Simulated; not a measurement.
# Os3LuB, PBE: a self-consistent calculation at fixed positions

Program: an electronic-structure code (development build), plane waves with its own PAW datasets. The cell is a known structure type with other elements put in, then strained and with its atoms displaced. It was generated, and needn't be a real material.

## Input

Lengths are in Å, energies in eV and positions fractional. Keys for the starting density, mixing and convergence are left out.

```yaml
crystal:
  lattice:
    - [4.017514, 0.008987, 0.001061]
    - [0.008987, 4.007115, -0.008738]
    - [0.001061, -0.008738, 3.992532]
  atoms:
    - { symbol: Os, position: [0.003173, 0.489097, 0.511396] }
    - { symbol: Os, position: [0.491962, 0.003827, 0.507859] }
    - { symbol: Os, position: [0.503111, 0.496701, 0.005406] }
    - { symbol: Lu, position: [0.004227, 0.004475, 0.999708] }
    - { symbol: B, position: [0.503077, 0.486574, 0.485052] }
kpoints:
  mp_grid: { grid: [5, 5, 5], shift: [0.0, 0.5, 0.0] }
magnetization:
  spin_polarized: false
scf:
  occupations: { method: fermi_dirac }
  lower_state_search: "off"
hamiltonian:
  pseudopotentials: { kind: paw }
  xc: pbe
basis:
  ecutwfc: 420
```

## Result

- Free energy: -49041.1800 eV per cell, -9808.2360 eV per atom (its zero depends on the PAW datasets)
- Energy extrapolated to zero smearing: -49041.0972 eV per cell
- Valence electrons: 76
- k-points at the start of the run: 63
- Spin: not polarised

Electrons near each atom are the smooth valence density's integral over a sphere (radii in Å: Os 1.40, Lu 1.40, B 1.15). The spheres may overlap, only waves up to 11 Å⁻¹ are summed, and the values aren't ionic charges.

| Atom | Electrons |
|---|---|
| Os 1 | 15.40 |
| Os 2 | 15.42 |
| Os 3 | 15.44 |
| Lu 4 | 23.48 |
| B 5 | 4.52 |

Long-wave Fourier components of the smooth valence density, as its integral over the cell times exp(-iG·r), in electrons:

| h k l | d, Å | Re | Im |
|---|---|---|---|
| 1 0 0 | 4.018 | 6.48 | -1.09 |
| 0 1 0 | 4.007 | 6.50 | -2.05 |
| 0 0 1 | 3.993 | 6.53 | 0.85 |
| 1 1 0 | 2.844 | 9.42 | -1.45 |
| 0 1 -1 | 2.834 | 9.34 | 0.00 |
| 1 0 1 | 2.833 | 9.46 | 0.97 |
| 1 0 -1 | 2.831 | 9.37 | -0.36 |
| 1 -1 0 | 2.831 | 9.46 | -0.36 |
| 0 1 1 | 2.822 | 9.40 | 0.55 |
| 1 1 -1 | 2.319 | 33.0 | 0.73 |
| 1 1 1 | 2.313 | 33.0 | -1.44 |
| 1 -1 1 | 2.313 | 32.9 | -1.31 |
| 1 -1 -1 | 2.305 | 32.8 | 0.86 |
| 2 0 0 | 2.009 | 28.5 | -0.59 |

This state isn't known to be the ground state.
